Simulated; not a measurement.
# Ti3Pd5Ga2Mn6N2, PBE: a self-consistent calculation at fixed positions

Program: an electronic-structure code (development build), plane waves with its own PAW datasets. The cell is a stack of two films. It was generated, and needn't be a real material.

## Input

Lengths are in Å, energies in eV and positions fractional. Keys for the starting density, mixing and convergence are left out.

```yaml
crystal:
  lattice:
    - [3.561519, 0.035871, -0.030567]
    - [-0.035871, -3.581031, -0.018354]
    - [-0.166926, 0.100232, 19.800598]
  atoms:
    - { symbol: Ti, position: [0.428325, 0.158261, 0.091567] }
    - { symbol: Ti, position: [0.449431, 0.126777, 0.462898] }
    - { symbol: Pd, position: [0.905548, 0.600107, 0.144931] }
    - { symbol: Pd, position: [0.954377, 0.627482, 0.394722] }
    - { symbol: Pd, position: [0.917686, 0.636089, 0.035628] }
    - { symbol: Pd, position: [0.430107, 0.123976, 0.21426] }
    - { symbol: Pd, position: [0.42327, 0.138953, 0.333828] }
    - { symbol: Ti, position: [0.943308, 0.663543, 0.279911] }
    - { symbol: Ga, position: [0.24239, 0.442667, 0.690004] }
    - { symbol: Ga, position: [0.290554, 0.452927, 0.926824] }
    - { symbol: Mn, position: [0.303403, 0.996905, 0.575182] }
    - { symbol: Mn, position: [0.288047, 0.970124, 0.811355] }
    - { symbol: Mn, position: [0.8327, 0.98627, 0.688705] }
    - { symbol: Mn, position: [0.739816, 0.957105, 0.931884] }
    - { symbol: Mn, position: [0.766683, 0.461961, 0.567101] }
    - { symbol: Mn, position: [0.813884, 0.466548, 0.810046] }
    - { symbol: "N", position: [0.779635, 0.997308, 0.573439] }
    - { symbol: "N", position: [0.747907, 0.002414, 0.812558] }
kpoints:
  mp_grid: { grid: [5, 5, 1], shift: [0.0, 0.5, 0.0] }
magnetization:
  spin_polarized: false
scf:
  occupations: { method: fermi_dirac }
  lower_state_search: "off"
hamiltonian:
  pseudopotentials: { kind: paw }
  xc: pbe
basis:
  ecutwfc: 420
```

## Result

- Free energy: -74087.3950 eV per cell, -4115.9664 eV per atom (its zero depends on the PAW datasets)
- Energy extrapolated to zero smearing: -74087.0070 eV per cell
- Valence electrons: 252
- k-points at the start of the run: 13
- Spin: not polarised

Electrons near each atom are the smooth valence density's integral over a sphere (radii in Å: Ti 1.40, Pd 1.40, Ga 1.40, Mn 1.40, N 1.02). The spheres may overlap, only waves up to 11 Å⁻¹ are summed, and the values aren't ionic charges.

| Atom | Electrons |
|---|---|
| Ti 1 | 10.94 |
| Ti 2 | 10.86 |
| Pd 3 | 17.77 |
| Pd 4 | 17.45 |
| Pd 5 | 17.76 |
| Pd 6 | 17.55 |
| Pd 7 | 17.62 |
| Ti 8 | 11.07 |
| Ga 9 | 12.31 |
| Ga 10 | 12.22 |
| Mn 11 | 15.90 |
| Mn 12 | 15.74 |
| Mn 13 | 14.60 |
| Mn 14 | 14.52 |
| Mn 15 | 15.70 |
| Mn 16 | 15.62 |
| N 17 | 5.46 |
| N 18 | 5.47 |

Long-wave Fourier components of the smooth valence density, as its integral over the cell times exp(-iG·r), in electrons:

| h k l | d, Å | Re | Im |
|---|---|---|---|
| 0 0 1 | 19.798 | 1.91 | 2.29 |
| 0 0 2 | 9.899 | -10.1 | -1.78 |
| 0 0 3 | 6.599 | -0.47 | 5.02 |
| 0 0 4 | 4.949 | -18.3 | -16.3 |
| 0 0 5 | 3.959 | 13.5 | 17.0 |
| 0 1 0 | 3.580 | 6.84 | -3.17 |
| 1 0 0 | 3.561 | 6.54 | 11.7 |
| 0 1 -1 | 3.530 | -13.9 | 3.89 |
| 0 1 1 | 3.517 | -10.1 | 19.6 |
| 1 0 -1 | 3.515 | 13.5 | 1.50 |
| 1 0 1 | 3.494 | 2.43 | 13.4 |
| 0 1 -2 | 3.378 | -7.51 | 5.17 |
| 1 0 -2 | 3.369 | -4.41 | 15.2 |
| 0 1 2 | 3.356 | -11.8 | 11.7 |

This state isn't known to be the ground state.
